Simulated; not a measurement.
# YSe, r2SCAN: a self-consistent calculation at fixed positions

Program: an electronic-structure code (development build), plane waves with its own PAW datasets. The cell is a known structure type with other elements put in, at an estimated volume. It was generated, and needn't be a real material.

## Input

Lengths are in Å, energies in eV and positions fractional. Keys for the starting density, mixing and convergence are left out.

```yaml
crystal:
  lattice:
    - [0.0, 3.018917, 3.018917]
    - [3.018917, 0.0, 3.018917]
    - [3.018917, 3.018917, 0.0]
  atoms:
    - { symbol: "Y", position: [0.0, 0.0, 0.0] }
    - { symbol: Se, position: [0.5, 0.5, 0.5] }
kpoints:
  mp_grid: { grid: [5, 5, 5], shift: [0.0, 0.0, 0.0] }
magnetization:
  spin_polarized: false
scf:
  occupations: { method: fermi_dirac, width: 0.0218 }
  lower_state_search: "off"
hamiltonian:
  pseudopotentials: { kind: paw }
  xc: r2scan
basis:
  ecutwfc: 500
```

## Result

- Free energy: -9341.6711 eV per cell, -4670.8356 eV per atom (its zero depends on the PAW datasets)
- Energy extrapolated to zero smearing: -9341.6680 eV per cell
- Valence electrons: 27
- k-points at the start of the run: 10
- Spin: not polarised

Electrons near each atom are the smooth valence density's integral over a sphere (radii in Å: Y 1.40, Se 1.40). The spheres may overlap, only waves up to 11 Å⁻¹ are summed, and the values aren't ionic charges.

| Atom | Electrons |
|---|---|
| Y 1 | 8.75 |
| Se 2 | 15.14 |

Long-wave Fourier components of the smooth valence density, as its integral over the cell times exp(-iG·r), in electrons:

| h k l | d, Å | Re | Im |
|---|---|---|---|
| 1 1 1 | 3.486 | -5.88 | 0.00 |
| 0 1 0 | 3.486 | -5.88 | 0.00 |
| 1 0 0 | 3.486 | -5.88 | 0.00 |
| 0 0 1 | 3.486 | -5.88 | 0.00 |
| 0 1 1 | 3.019 | 16.2 | 0.00 |
| 1 0 1 | 3.019 | 16.2 | 0.00 |
| 1 1 0 | 3.019 | 16.2 | 0.00 |
| 1 2 1 | 2.135 | 11.5 | 0.00 |
| 2 1 1 | 2.135 | 11.5 | 0.00 |
| 0 1 -1 | 2.135 | 11.5 | 0.00 |
| 1 0 -1 | 2.135 | 11.5 | 0.00 |
| 1 1 2 | 2.135 | 11.5 | 0.00 |
| 1 -1 0 | 2.135 | 11.5 | 0.00 |
| 0 1 2 | 1.821 | -4.66 | 0.00 |

This state isn't known to be the ground state.
